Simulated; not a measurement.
# Si2Y2Pd2, PBE: a self-consistent calculation at fixed positions

Program: an electronic-structure code (development build), plane waves with its own PAW datasets. The cell is a known structure type with other elements put in, then strained and with its atoms displaced. It was generated, and needn't be a real material.

## Input

Lengths are in Å, energies in eV and positions fractional. Keys for the starting density, mixing and convergence are left out.

```yaml
crystal:
  lattice:
    - [4.208203, 0.011525, -0.004627]
    - [-2.094121, 3.583856, -0.016075]
    - [-0.008143, -0.037367, 7.366475]
  atoms:
    - { symbol: Si, position: [0.332017, 0.617165, 0.771859] }
    - { symbol: Si, position: [0.666233, 0.317264, 0.278374] }
    - { symbol: "Y", position: [0.007646, 0.985258, 0.008792] }
    - { symbol: "Y", position: [0.989179, 0.004869, 0.508227] }
    - { symbol: Pd, position: [0.339524, 0.649911, 0.222872] }
    - { symbol: Pd, position: [0.644849, 0.329342, 0.723152] }
kpoints:
  mp_grid: { grid: [5, 5, 3], shift: [0.0, 0.0, 0.0] }
magnetization:
  spin_polarized: false
scf:
  occupations: { method: cold, width: 0.0528 }
  lower_state_search: "off"
hamiltonian:
  pseudopotentials: { kind: paw }
  xc: pbe
basis:
  ecutwfc: 420
```

## Result

- Free energy: -22919.7368 eV per cell, -3819.9561 eV per atom (its zero depends on the PAW datasets)
- Energy extrapolated to zero smearing: -22919.7360 eV per cell
- Valence electrons: 66
- k-points at the start of the run: 38
- Spin: not polarised

Electrons near each atom are the smooth valence density's integral over a sphere (radii in Å: Si 1.40, Y 1.40, Pd 1.40). The spheres may overlap, only waves up to 11 Å⁻¹ are summed, and the values aren't ionic charges.

| Atom | Electrons |
|---|---|
| Si 1 | 3.70 |
| Si 2 | 3.59 |
| Y 3 | 8.94 |
| Y 4 | 8.97 |
| Pd 5 | 17.58 |
| Pd 6 | 17.63 |

Long-wave Fourier components of the smooth valence density, as its integral over the cell times exp(-iG·r), in electrons:

| h k l | d, Å | Re | Im |
|---|---|---|---|
| 0 0 1 | 7.366 | -0.11 | -0.01 |
| 0 0 2 | 3.683 | -15.6 | -9.16 |
| 1 0 0 | 3.639 | -4.18 | -0.64 |
| 1 -1 0 | 3.622 | 1.12 | 0.19 |
| 0 1 0 | 3.589 | -3.41 | -0.95 |
| 1 0 -1 | 3.272 | 17.9 | -3.50 |
| 1 -1 1 | 3.254 | 20.2 | 3.03 |
| 1 0 1 | 3.254 | -17.5 | -5.49 |
| 1 -1 -1 | 3.246 | -19.9 | 2.75 |
| 0 1 -1 | 3.240 | -18.8 | 3.73 |
| 0 1 1 | 3.214 | 18.1 | 5.40 |
| 1 0 -2 | 2.598 | 20.6 | -2.10 |
| 1 -1 2 | 2.587 | 16.4 | 1.07 |
| 0 1 -2 | 2.584 | 19.5 | -1.36 |

This state isn't known to be the ground state.
